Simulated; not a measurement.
# K2NaSb6Mo, PBE0: a self-consistent calculation at fixed positions

Program: an electronic-structure code (development build), plane waves with its own PAW datasets. The cell is a known structure type with other elements put in, at an estimated volume. It was generated, and needn't be a real material.

## Input

Lengths are in Å, energies in eV and positions fractional. Keys for the starting density, mixing and convergence are left out.

```yaml
crystal:
  lattice:
    - [0.0, 5.011802, 5.011802]
    - [5.011802, 0.0, 5.011802]
    - [5.011802, 5.011802, 0.0]
  atoms:
    - { symbol: K, position: [0.25, 0.25, 0.25] }
    - { symbol: K, position: [0.75, 0.75, 0.75] }
    - { symbol: Na, position: [0.5, 0.5, 0.5] }
    - { symbol: Sb, position: [0.76, 0.24, 0.24] }
    - { symbol: Sb, position: [0.24, 0.76, 0.24] }
    - { symbol: Sb, position: [0.24, 0.76, 0.76] }
    - { symbol: Sb, position: [0.76, 0.24, 0.76] }
    - { symbol: Sb, position: [0.24, 0.24, 0.76] }
    - { symbol: Sb, position: [0.76, 0.76, 0.24] }
    - { symbol: Mo, position: [0.0, 0.0, 0.0] }
kpoints:
  mp_grid: { grid: [2, 2, 2], shift: [0, 0, 0] }
magnetization:
  spin_polarized: false
scf:
  occupations: { method: fermi_dirac }
hamiltonian:
  pseudopotentials: { kind: paw }
  xc: pbe0
basis:
  ecutwfc: 420
```

## Result

The hybrid ran on the mesh above. Its free energy and density were then corrected to a 3×3×3 mesh, by adding the change that a PBE run showed between the two meshes.

- Free energy: -48444.0089 eV per cell, -4844.4009 eV per atom (its zero depends on the PAW datasets)
- Valence electrons: 131
- k-points at the start of the run: 3
- Spin: not polarised

Electrons near each atom are the smooth valence density's integral over a sphere (radii in Å: K 1.40, Na 1.40, Sb 1.40, Mo 1.40). The spheres may overlap, only waves up to 11 Å⁻¹ are summed, and the values aren't ionic charges.

| Atom | Electrons |
|---|---|
| K 1 | 7.90 |
| K 2 | 7.90 |
| Na 3 | 9.01 |
| Sb 4 | 13.23 |
| Sb 5 | 13.23 |
| Sb 6 | 13.23 |
| Sb 7 | 13.23 |
| Sb 8 | 13.23 |
| Sb 9 | 13.23 |
| Mo 10 | 13.80 |

Long-wave Fourier components of the smooth valence density, as its integral over the cell times exp(-iG·r), in electrons:

| h k l | d, Å | Re | Im |
|---|---|---|---|
| 0 0 1 | 5.787 | 8.44 | 0.00 |
| 0 1 0 | 5.787 | 8.44 | 0.00 |
| 1 0 0 | 5.787 | 8.44 | 0.00 |
| 1 1 1 | 5.787 | 8.44 | 0.00 |
| 0 1 1 | 5.012 | 29.5 | 0.00 |
| 1 0 1 | 5.012 | 29.5 | 0.00 |
| 1 1 0 | 5.012 | 29.5 | 0.00 |
| 0 1 -1 | 3.544 | 7.98 | 0.00 |
| 1 0 -1 | 3.544 | 7.98 | 0.00 |
| 1 1 2 | 3.544 | 7.98 | 0.00 |
| 1 2 1 | 3.544 | 7.98 | 0.00 |
| 1 -1 0 | 3.544 | 7.98 | 0.00 |
| 2 1 1 | 3.544 | 7.98 | 0.00 |
| 0 1 2 | 3.022 | 0.20 | 0.00 |

This state isn't known to be the ground state.
